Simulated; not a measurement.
# Na4ZnP2, PBE: a self-consistent calculation at fixed positions

Program: an electronic-structure code (development build), plane waves with its own PAW datasets. The cell is a known structure type with other elements put in, at an estimated volume. It was generated, and needn't be a real material.

## Input

Lengths are in Å, energies in eV and positions fractional. Keys for the starting density, mixing and convergence are left out.

```yaml
crystal:
  lattice:
    - [4.981558, 0.0, 0.0]
    - [2.490432, 4.314755, 0.0]
    - [2.490666, 1.438252, 7.754609]
  atoms:
    - { symbol: Na, position: [0.7912, 0.7912, 0.6264] }
    - { symbol: Na, position: [0.2088, 0.2088, 0.3736] }
    - { symbol: Na, position: [0.61521, 0.61521, 0.15437] }
    - { symbol: Na, position: [0.38479, 0.38479, 0.84563] }
    - { symbol: Zn, position: [0.0, 0.0, 0.0] }
    - { symbol: P, position: [0.91465, 0.91465, 0.25605] }
    - { symbol: P, position: [0.08535, 0.08535, 0.74395] }
kpoints:
  mp_grid: { grid: [4, 4, 3], shift: [0.0, 0.0, 0.0] }
magnetization:
  spin_polarized: false
scf:
  occupations: { method: cold, width: 0.0218 }
  lower_state_search: "off"
hamiltonian:
  pseudopotentials: { kind: paw }
  xc: pbe
basis:
  ecutwfc: 420
```

## Result

- Free energy: -10778.0607 eV per cell, -1539.7230 eV per atom (its zero depends on the PAW datasets)
- Energy extrapolated to zero smearing: -10778.0607 eV per cell
- Valence electrons: 58
- k-points at the start of the run: 26
- Spin: not polarised

Electrons near each atom are the smooth valence density's integral over a sphere (radii in Å: Na 1.40, Zn 1.40, P 1.39). The spheres may overlap, only waves up to 11 Å⁻¹ are summed, and the values aren't ionic charges.

| Atom | Electrons |
|---|---|
| Na 1 | 8.28 |
| Na 2 | 8.28 |
| Na 3 | 8.30 |
| Na 4 | 8.30 |
| Zn 5 | 12.07 |
| P 6 | 4.76 |
| P 7 | 4.76 |

Long-wave Fourier components of the smooth valence density, as the integral over the cell of the density times exp(-iG·r), in electrons:

| h k l | d, Å | Re | Im |
|---|---|---|---|
| 0 0 1 | 7.755 | 8.58 | 0.00 |
| 0 1 0 | 4.242 | 8.02 | 0.00 |
| 1 0 0 | 4.242 | 8.02 | 0.00 |
| 1 1 1 | 4.242 | 8.02 | 0.00 |
| 0 1 1 | 4.045 | 1.57 | 0.00 |
| 1 0 1 | 4.045 | 1.57 | 0.00 |
| 1 1 0 | 4.045 | 1.57 | 0.00 |
| 0 0 2 | 3.877 | -2.01 | 0.00 |
| 0 1 -1 | 3.465 | -0.06 | 0.00 |
| 1 0 -1 | 3.465 | -0.06 | 0.00 |
| 1 1 2 | 3.465 | -0.06 | 0.00 |
| 0 1 2 | 3.164 | 30.1 | 0.00 |
| 1 0 2 | 3.164 | 30.1 | 0.00 |
| 1 1 -1 | 3.163 | 30.1 | 0.00 |

This state isn't known to be the ground state.
